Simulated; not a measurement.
# Ti4O6, r2SCAN: a self-consistent calculation at fixed positions

Program: an electronic-structure code (development build), plane waves with its own PAW datasets. The cell matches entry 1010582 of the Crystallography Open Database, at 1.000 times its volume per atom.

## Input

Lengths are in Å, energies in eV and positions fractional. Keys for the starting density, mixing and convergence are left out.

```yaml
crystal:
  lattice:
    - [5.42, 0.0, 0.0]
    - [2.96542, 4.53682, 0.0]
    - [2.96542, 1.6044, 4.24365]
  atoms:
    - { symbol: Ti, position: [0.1, 0.1, 0.1] }
    - { symbol: Ti, position: [0.4, 0.4, 0.4] }
    - { symbol: Ti, position: [0.9, 0.9, 0.9] }
    - { symbol: Ti, position: [0.6, 0.6, 0.6] }
    - { symbol: O, position: [0.7, 0.8, 0.25] }
    - { symbol: O, position: [0.25, 0.7, 0.8] }
    - { symbol: O, position: [0.8, 0.25, 0.7] }
    - { symbol: O, position: [0.3, 0.2, 0.75] }
    - { symbol: O, position: [0.75, 0.3, 0.2] }
    - { symbol: O, position: [0.2, 0.75, 0.3] }
kpoints:
  mp_grid: { grid: [4, 4, 4], shift: [0.0, 0.0, 0.0] }
magnetization:
  spin_polarized: false
scf:
  occupations: { method: gaussian, width: 0.1092 }
  lower_state_search: "off"
hamiltonian:
  pseudopotentials: { kind: paw }
  xc: r2scan
basis:
  ecutwfc: 500
```

## Result

- Free energy: -13414.0273 eV per cell, -1341.4027 eV per atom (its zero depends on the PAW datasets)
- Energy extrapolated to zero smearing: -13414.0251 eV per cell
- Valence electrons: 84
- k-points at the start of the run: 13
- Spin: not polarised

Electrons near each atom are the smooth valence density's integral over a sphere (radii in Å: Ti 1.40, O 0.95). The spheres may overlap, only waves up to 11 Å⁻¹ are summed, and the values aren't ionic charges.

| Atom | Electrons |
|---|---|
| Ti 1 | 15.62 |
| Ti 2 | 15.62 |
| Ti 3 | 15.62 |
| Ti 4 | 15.62 |
| O 5 | 6.41 |
| O 6 | 6.41 |
| O 7 | 6.41 |
| O 8 | 6.41 |
| O 9 | 6.41 |
| O 10 | 6.41 |

Long-wave Fourier components of the smooth valence density, as its integral over the cell times exp(-iG·r), in electrons:

| h k l | d, Å | Re | Im |
|---|---|---|---|
| 0 1 1 | 3.732 | 19.7 | 0.00 |
| 1 0 1 | 3.732 | 19.7 | 0.00 |
| 1 1 0 | 3.732 | 19.7 | 0.00 |
| 1 1 2 | 2.704 | -29.3 | 0.00 |
| 1 2 1 | 2.704 | -29.3 | 0.00 |
| 2 1 1 | 2.704 | -29.3 | 0.00 |
| 0 1 -1 | 2.579 | 17.3 | 0.00 |
| 1 0 -1 | 2.579 | 17.3 | 0.00 |
| 1 -1 0 | 2.579 | 17.3 | 0.00 |
| 2 2 2 | 2.264 | -40.4 | 0.00 |
| 0 2 1 | 2.241 | 8.70 | 0.00 |
| 1 0 2 | 2.241 | 8.70 | 0.00 |
| 0 1 2 | 2.241 | -8.70 | 0.00 |
| 1 2 0 | 2.241 | -8.70 | 0.00 |

This state isn't known to be the ground state.
